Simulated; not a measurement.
# K4O6Pb4, PBE: a self-consistent calculation at fixed positions

Program: an electronic-structure code (development build), plane waves with its own PAW datasets. The cell is disordered. It was generated, and needn't be a real material.

## Input

Lengths are in Å, energies in eV and positions fractional. Keys for the starting density, mixing and convergence are left out.

```yaml
crystal:
  lattice:
    - [5.835695, 0.255109, 0.344981]
    - [0.090857, 8.018829, 1.226427]
    - [-2.226346, 0.19007, 6.694315]
  atoms:
    - { symbol: K, position: [0.900587, 0.27356, 0.43135] }
    - { symbol: K, position: [0.589484, 0.957794, 0.663324] }
    - { symbol: K, position: [0.73535, 0.327226, 0.88178] }
    - { symbol: K, position: [0.210127, 0.621582, 0.595198] }
    - { symbol: O, position: [0.570506, 0.750845, 0.017553] }
    - { symbol: O, position: [0.433811, 0.419237, 0.311361] }
    - { symbol: O, position: [0.109035, 0.454673, 0.165252] }
    - { symbol: O, position: [0.905604, 0.763026, 0.008108] }
    - { symbol: O, position: [0.304219, 0.203569, 0.751013] }
    - { symbol: O, position: [0.799121, 0.560248, 0.130092] }
    - { symbol: Pb, position: [0.264435, 0.170375, 0.176109] }
    - { symbol: Pb, position: [0.785725, 0.966502, 0.185616] }
    - { symbol: Pb, position: [0.157051, 0.951863, 0.883387] }
    - { symbol: Pb, position: [0.638384, 0.660406, 0.375951] }
kpoints:
  mp_grid: { grid: [3, 3, 3], shift: [0.5, 0.0, 0.5] }
magnetization:
  spin_polarized: false
scf:
  occupations: { method: gaussian, width: 0.0575 }
  lower_state_search: "off"
hamiltonian:
  pseudopotentials: { kind: paw }
  xc: pbe
basis:
  ecutwfc: 420
```

## Result

- Free energy: -57167.3648 eV per cell, -4083.3832 eV per atom (its zero depends on the PAW datasets)
- Energy extrapolated to zero smearing: -57167.3601 eV per cell
- Valence electrons: 128
- k-points at the start of the run: 14
- Spin: not polarised

Electrons near each atom are the smooth valence density's integral over a sphere (radii in Å: K 1.40, O 0.95, Pb 1.40). The spheres may overlap, only waves up to 11 Å⁻¹ are summed, and the values aren't ionic charges.

| Atom | Electrons |
|---|---|
| K 1 | 7.90 |
| K 2 | 7.90 |
| K 3 | 7.87 |
| K 4 | 7.83 |
| O 5 | 5.42 |
| O 6 | 5.40 |
| O 7 | 5.34 |
| O 8 | 5.40 |
| O 9 | 5.44 |
| O 10 | 5.35 |
| Pb 11 | 11.98 |
| Pb 12 | 12.06 |
| Pb 13 | 11.98 |
| Pb 14 | 12.01 |

Long-wave Fourier components of the smooth valence density, as the integral over the cell of the density times exp(-iG·r), in electrons:

| h k l | d, Å | Re | Im |
|---|---|---|---|
| 0 1 0 | 7.950 | 6.82 | 2.16 |
| 0 0 1 | 6.696 | 15.0 | -18.9 |
| 0 1 1 | 5.679 | 13.1 | 13.8 |
| 1 0 0 | 5.619 | -0.13 | 6.87 |
| 1 0 -1 | 5.032 | -3.34 | 0.79 |
| 1 1 0 | 4.850 | -13.9 | -8.62 |
| 0 1 -1 | 4.701 | 14.3 | -9.89 |
| 1 -1 0 | 4.365 | 18.0 | 0.68 |
| 1 -1 -1 | 4.336 | -2.80 | 3.90 |
| 1 1 -1 | 4.172 | -4.28 | -14.1 |
| 0 2 0 | 3.975 | -0.34 | -1.60 |
| 1 0 1 | 3.822 | 21.6 | -0.79 |
| 0 2 1 | 3.744 | -4.85 | 8.05 |
| 1 1 1 | 3.722 | -4.53 | 10.3 |

This state isn't known to be the ground state.
